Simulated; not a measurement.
# F6AuO2, a composed functional: a self-consistent calculation at fixed positions

Program: an electronic-structure code (development build), plane waves with its own PAW datasets. The cell is strained, with displaced atoms. It was generated, and needn't be a real material.

## Input

Lengths are in Å, energies in eV and positions fractional. Keys for the starting density, mixing and convergence are left out.

```yaml
crystal:
  lattice:
    - [5.008778, 0.016705, -0.057915]
    - [-1.041529, 4.833409, -0.002206]
    - [-0.117145, -1.026263, 4.89665]
  atoms:
    - { symbol: F, position: [0.326735, 0.945477, 0.219702] }
    - { symbol: F, position: [0.714034, 0.0451, 0.80096] }
    - { symbol: Au, position: [0.009369, 0.999057, 0.972352] }
    - { symbol: F, position: [0.22441, 0.309066, 0.897122] }
    - { symbol: F, position: [0.769397, 0.713764, 0.069155] }
    - { symbol: O, position: [0.447801, 0.557135, 0.422735] }
    - { symbol: O, position: [0.565362, 0.437755, 0.524506] }
    - { symbol: F, position: [0.085764, 0.762536, 0.675996] }
    - { symbol: F, position: [0.925777, 0.289009, 0.352377] }
kpoints:
  mp_grid: { grid: [4, 4, 4], shift: [0.5, 0.0, 0.5] }
magnetization:
  spin_polarized: false
scf:
  occupations: { method: fermi_dirac }
  lower_state_search: "off"
hamiltonian:
  pseudopotentials: { kind: paw }
  xc: { exchange: r2scan, correlation: pbesol }
basis:
  ecutwfc: 500
```

## Result

- Free energy: -19166.2819 eV per cell, -2129.5869 eV per atom (its zero depends on the PAW datasets)
- Energy extrapolated to zero smearing: -19166.1890 eV per cell
- Valence electrons: 73
- k-points at the start of the run: 32
- Spin: not polarised

Electrons near each atom are the smooth valence density's integral over a sphere (radii in Å: F 0.96, Au 1.40, O 0.95). The spheres may overlap, only waves up to 11 Å⁻¹ are summed, and the values aren't ionic charges.

| Atom | Electrons |
|---|---|
| F 1 | 6.65 |
| F 2 | 6.82 |
| Au 3 | 19.18 |
| F 4 | 6.80 |
| F 5 | 6.79 |
| O 6 | 6.18 |
| O 7 | 6.17 |
| F 8 | 6.74 |
| F 9 | 6.57 |

Long-wave Fourier components of the smooth valence density, as its integral over the cell times exp(-iG·r), in electrons:

| h k l | d, Å | Re | Im |
|---|---|---|---|
| 0 0 1 | 4.892 | 12.9 | 2.45 |
| 1 0 0 | 4.885 | 14.3 | -0.32 |
| 0 1 0 | 4.731 | 12.9 | 0.71 |
| 1 -1 0 | 3.845 | 17.0 | 0.07 |
| 0 1 -1 | 3.821 | 21.2 | -2.44 |
| 1 0 -1 | 3.602 | 16.2 | -5.59 |
| 1 0 1 | 3.327 | 14.1 | 5.37 |
| 1 -1 1 | 3.193 | 15.0 | 4.80 |
| 0 1 1 | 3.094 | 19.6 | 5.67 |
| 1 1 0 | 3.079 | 12.8 | -1.14 |
| 1 -1 -1 | 2.877 | 16.2 | -2.75 |
| 1 1 -1 | 2.855 | 11.1 | -0.72 |
| 0 0 2 | 2.446 | 5.97 | 7.77 |
| 2 0 0 | 2.442 | 3.17 | -0.39 |

This state isn't known to be the ground state.
